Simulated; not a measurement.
# La12Ge12Br8, a composed functional: a self-consistent calculation at fixed positions

Program: an electronic-structure code (development build), plane waves with its own PAW datasets. The cell is a slab in vacuum. It was generated, and needn't be a real material.

## Input

Lengths are in Å, energies in eV and positions fractional. Keys for the starting density, mixing and convergence are left out.

```yaml
crystal:
  lattice:
    - [4.34034, 0.0, 0.0]
    - [-0.016508, 10.884603, 0.0]
    - [0.0, 0.0, 35.02447037]
  atoms:
    - { symbol: La, position: [0.439383, 0.092754, 0.35649021] }
    - { symbol: La, position: [0.938174, 0.980911, 0.61922309] }
    - { symbol: La, position: [0.939484, 0.790851, 0.43312504] }
    - { symbol: La, position: [0.443853, 0.670879, 0.697837] }
    - { symbol: Ge, position: [0.97683, 0.249665, 0.30846264] }
    - { symbol: Ge, position: [0.448021, 0.131768, 0.57833286] }
    - { symbol: Ge, position: [0.417127, 0.625786, 0.47617508] }
    - { symbol: Ge, position: [0.981982, 0.519544, 0.7420031] }
    - { symbol: La, position: [0.434263, 0.176918, 0.24268747] }
    - { symbol: La, position: [0.956649, 0.061028, 0.50671804] }
    - { symbol: La, position: [0.450729, 0.829038, 0.27337863] }
    - { symbol: La, position: [0.944607, 0.737734, 0.54203159] }
    - { symbol: La, position: [0.993015, 0.416971, 0.46872686] }
    - { symbol: La, position: [0.463015, 0.309495, 0.73329513] }
    - { symbol: La, position: [0.478965, 0.456951, 0.3191515] }
    - { symbol: La, position: [0.942036, 0.351767, 0.58215277] }
    - { symbol: Ge, position: [0.955131, 0.383921, 0.24846115] }
    - { symbol: Ge, position: [0.449558, 0.271143, 0.51995893] }
    - { symbol: Ge, position: [0.956222, 0.594178, 0.27341297] }
    - { symbol: Ge, position: [0.469849, 0.493118, 0.54170897] }
    - { symbol: Br, position: [0.972018, 0.065384, 0.42091165] }
    - { symbol: Br, position: [0.399425, 0.942737, 0.69019448] }
    - { symbol: Br, position: [0.434853, 0.820686, 0.36846503] }
    - { symbol: Br, position: [0.967162, 0.724792, 0.63398217] }
    - { symbol: Ge, position: [0.954924, 0.019376, 0.29617605] }
    - { symbol: Ge, position: [0.5171, 0.928054, 0.55992738] }
    - { symbol: Ge, position: [0.481864, 0.875363, 0.49664098] }
    - { symbol: Ge, position: [0.946888, 0.756329, 0.75731253] }
    - { symbol: Br, position: [0.444776, 0.329854, 0.40930916] }
    - { symbol: Br, position: [0.001464, 0.202122, 0.67225259] }
    - { symbol: Br, position: [0.958874, 0.553785, 0.38436909] }
    - { symbol: Br, position: [0.438731, 0.440798, 0.6459615] }
kpoints:
  mp_grid: { grid: [4, 2, 1], shift: [0.5, 0.5, 0.0] }
magnetization:
  spin_polarized: false
scf:
  occupations: { method: fermi_dirac }
  lower_state_search: "off"
hamiltonian:
  pseudopotentials: { kind: paw }
  xc:
    exchange: { pbe: { weight: 1.0, kappa: 0.619, mu: 0.1865 } }
    correlation: pbesol
efield:
  axis: 3
  dipole_correction: true
basis:
  ecutwfc: 420
```

## Result

- Free energy: -148258.7172 eV per cell, -4633.0849 eV per atom (its zero depends on the PAW datasets)
- Energy extrapolated to zero smearing: -148258.4586 eV per cell
- Valence electrons: 356
- k-points at the start of the run: 4
- Spin: not polarised

Electrons near each atom are the smooth valence density's integral over a sphere (radii in Å: La 1.40, Ge 1.40, Br 1.40). The spheres may overlap, only waves up to 11 Å⁻¹ are summed, and the values aren't ionic charges.

| Atom | Electrons |
|---|---|
| La 1 | 8.22 |
| La 2 | 8.25 |
| La 3 | 8.19 |
| La 4 | 8.21 |
| Ge 5 | 13.06 |
| Ge 6 | 13.14 |
| Ge 7 | 12.92 |
| Ge 8 | 12.86 |
| La 9 | 8.19 |
| La 10 | 8.29 |
| La 11 | 8.13 |
| La 12 | 8.24 |
| La 13 | 8.18 |
| La 14 | 8.13 |
| La 15 | 8.19 |
| La 16 | 8.22 |
| Ge 17 | 12.95 |
| Ge 18 | 13.07 |
| Ge 19 | 12.89 |
| Ge 20 | 12.98 |
| Br 21 | 6.15 |
| Br 22 | 6.09 |
| Br 23 | 6.11 |
| Br 24 | 6.16 |
| Ge 25 | 13.00 |
| Ge 26 | 13.41 |
| Ge 27 | 13.22 |
| Ge 28 | 12.61 |
| Br 29 | 6.12 |
| Br 30 | 6.10 |
| Br 31 | 6.10 |
| Br 32 | 6.09 |

Long-wave Fourier components of the smooth valence density, as the integral over the cell of the density times exp(-iG·r), in electrons:

| h k l | d, Å | Re | Im |
|---|---|---|---|
| 0 0 1 | 35.025 | -205 | -14.5 |
| 0 0 2 | 17.512 | -16.8 | -6.44 |
| 0 0 3 | 11.675 | 17.3 | 41.6 |
| 0 1 0 | 10.885 | -8.72 | -5.04 |
| 0 1 1 | 10.394 | -34.7 | -4.99 |
| 0 1 -1 | 10.394 | 16.4 | 6.77 |
| 0 1 2 | 9.245 | 19.5 | 1.16 |
| 0 1 -2 | 9.245 | 26.7 | 14.3 |
| 0 0 4 | 8.756 | 87.2 | -47.0 |
| 0 1 3 | 7.961 | 40.8 | 8.35 |
| 0 1 -3 | 7.961 | -29.8 | -35.4 |
| 0 0 5 | 7.005 | -62.4 | 20.3 |
| 0 1 4 | 6.822 | -53.6 | -6.42 |
| 0 1 -4 | 6.822 | -11.0 | 30.2 |

This state isn't known to be the ground state.
